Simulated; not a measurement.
# RbH, Hartree-Fock: a self-consistent calculation at fixed positions

Program: an electronic-structure code (development build), plane waves with its own PAW datasets. The cell is a known structure type with other elements put in, then strained and with its atoms displaced. It was generated, and needn't be a real material.

## Input

Lengths are in Å, energies in eV and positions fractional. Keys for the starting density, mixing and convergence are left out.

```yaml
crystal:
  lattice:
    - [-0.042394, 3.223173, 3.259277]
    - [3.057465, -0.010585, 3.227468]
    - [3.0097, 3.143599, 0.037181]
  atoms:
    - { symbol: Rb, position: [0.948384, 0.056457, 0.991547] }
    - { symbol: H, position: [0.506591, 0.493549, 0.455431] }
kpoints:
  mp_grid: { grid: [3, 3, 4], shift: [0, 0, 0] }
magnetization:
  spin_polarized: false
scf:
  occupations: { method: fermi_dirac }
hamiltonian:
  pseudopotentials: { kind: paw }
  xc: hf
basis:
  ecutwfc: 420
```

## Result

The hybrid ran on the mesh above. Its free energy and density were then corrected to a 5×5×5 mesh, by adding the change that a PBE run showed between the two meshes.

- Free energy: -3243.1208 eV per cell, -1621.5604 eV per atom (its zero depends on the PAW datasets)
- Valence electrons: 10
- k-points at the start of the run: 19
- Spin: not polarised

Electrons near each atom are the smooth valence density's integral over a sphere (radii in Å: Rb 1.40, H 0.66). The spheres may overlap, only waves up to 11 Å⁻¹ are summed, and the values aren't ionic charges.

| Atom | Electrons |
|---|---|
| Rb 1 | 7.44 |
| H 2 | 0.60 |

Long-wave Fourier components of the smooth valence density, as its integral over the cell times exp(-iG·r), in electrons:

| h k l | d, Å | Re | Im |
|---|---|---|---|
| 1 0 0 | 3.700 | 3.90 | 1.69 |
| 0 1 0 | 3.653 | 3.81 | -1.82 |
| 1 1 1 | 3.632 | 4.14 | -0.16 |
| 0 0 1 | 3.578 | 4.08 | 0.00 |
| 1 1 0 | 3.224 | 5.52 | -0.14 |
| 1 0 1 | 3.187 | 5.11 | 1.88 |
| 0 1 1 | 3.054 | 4.96 | -0.99 |
| 2 1 1 | 2.292 | 3.02 | 1.02 |
| 0 1 -1 | 2.243 | 2.81 | -1.12 |
| 1 -1 0 | 2.238 | 2.48 | 1.51 |
| 1 2 1 | 2.220 | 2.81 | -0.62 |
| 1 0 -1 | 2.215 | 2.84 | 0.48 |
| 1 1 2 | 2.174 | 2.74 | 0.45 |
| 2 1 0 | 1.948 | 1.22 | 0.49 |

This state isn't known to be the ground state.
